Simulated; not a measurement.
# Pt4As8, a composed functional: a self-consistent calculation at fixed positions

Program: an electronic-structure code (development build), plane waves with its own PAW datasets. The cell is disordered. It was generated, and needn't be a real material.

## Input

Lengths are in Å, energies in eV and positions fractional. Keys for the starting density, mixing and convergence are left out.

```yaml
crystal:
  lattice:
    - [6.078146, -0.266726, -0.117968]
    - [-0.022298, 6.292757, 0.257322]
    - [-0.745651, -0.502607, 6.185115]
  atoms:
    - { symbol: Pt, position: [0.811757, 0.65163, 0.788425] }
    - { symbol: Pt, position: [0.235119, 0.416768, 0.005018] }
    - { symbol: Pt, position: [0.541831, 0.993487, 0.623307] }
    - { symbol: Pt, position: [0.995071, 0.018313, 0.046438] }
    - { symbol: As, position: [0.625883, 0.407573, 0.375656] }
    - { symbol: As, position: [0.368313, 0.5817, 0.638961] }
    - { symbol: As, position: [0.226983, 0.237468, 0.400174] }
    - { symbol: As, position: [0.090115, 0.886564, 0.566835] }
    - { symbol: As, position: [0.359338, 0.804073, 0.225756] }
    - { symbol: As, position: [0.654656, 0.289573, 0.966627] }
    - { symbol: As, position: [0.946449, 0.62875, 0.228212] }
    - { symbol: As, position: [0.925711, 0.251372, 0.668145] }
kpoints:
  mp_grid: { grid: [3, 3, 3], shift: [0.5, 0.5, 0.0] }
magnetization:
  spin_polarized: false
scf:
  occupations: { method: fermi_dirac }
  lower_state_search: "off"
hamiltonian:
  pseudopotentials: { kind: paw }
  xc: { exchange: rpbe, correlation: lda }
basis:
  ecutwfc: 420
```

## Result

- Free energy: -89699.5273 eV per cell, -7474.9606 eV per atom (its zero depends on the PAW datasets)
- Energy extrapolated to zero smearing: -89699.4145 eV per cell
- Valence electrons: 192
- k-points at the start of the run: 14
- Spin: not polarised

Electrons near each atom are the smooth valence density's integral over a sphere (radii in Å: Pt 1.40, As 1.40). The spheres may overlap, only waves up to 11 Å⁻¹ are summed, and the values aren't ionic charges.

| Atom | Electrons |
|---|---|
| Pt 1 | 16.90 |
| Pt 2 | 16.90 |
| Pt 3 | 16.88 |
| Pt 4 | 16.87 |
| As 5 | 14.02 |
| As 6 | 14.01 |
| As 7 | 14.10 |
| As 8 | 14.04 |
| As 9 | 13.87 |
| As 10 | 13.97 |
| As 11 | 14.00 |
| As 12 | 14.10 |

Long-wave Fourier components of the smooth valence density, as its integral over the cell times exp(-iG·r), in electrons:

| h k l | d, Å | Re | Im |
|---|---|---|---|
| 0 1 0 | 6.284 | -11.2 | -5.57 |
| 0 0 1 | 6.186 | -7.24 | 7.79 |
| 1 0 0 | 6.021 | 11.2 | -6.07 |
| 1 0 -1 | 4.644 | 34.7 | 9.87 |
| 0 1 -1 | 4.515 | -10.6 | -9.58 |
| 1 -1 0 | 4.470 | 4.71 | -8.99 |
| 0 1 1 | 4.310 | -8.01 | -1.27 |
| 1 1 0 | 4.235 | 14.1 | -1.09 |
| 1 0 1 | 4.046 | -4.35 | 7.03 |
| 1 -1 -1 | 3.747 | 21.7 | 5.73 |
| 1 1 -1 | 3.723 | 4.23 | 16.9 |
| 1 -1 1 | 3.510 | -10.4 | 2.47 |
| 1 1 1 | 3.303 | -0.02 | 12.0 |
| 0 2 0 | 3.142 | -2.77 | 7.90 |

This state isn't known to be the ground state.
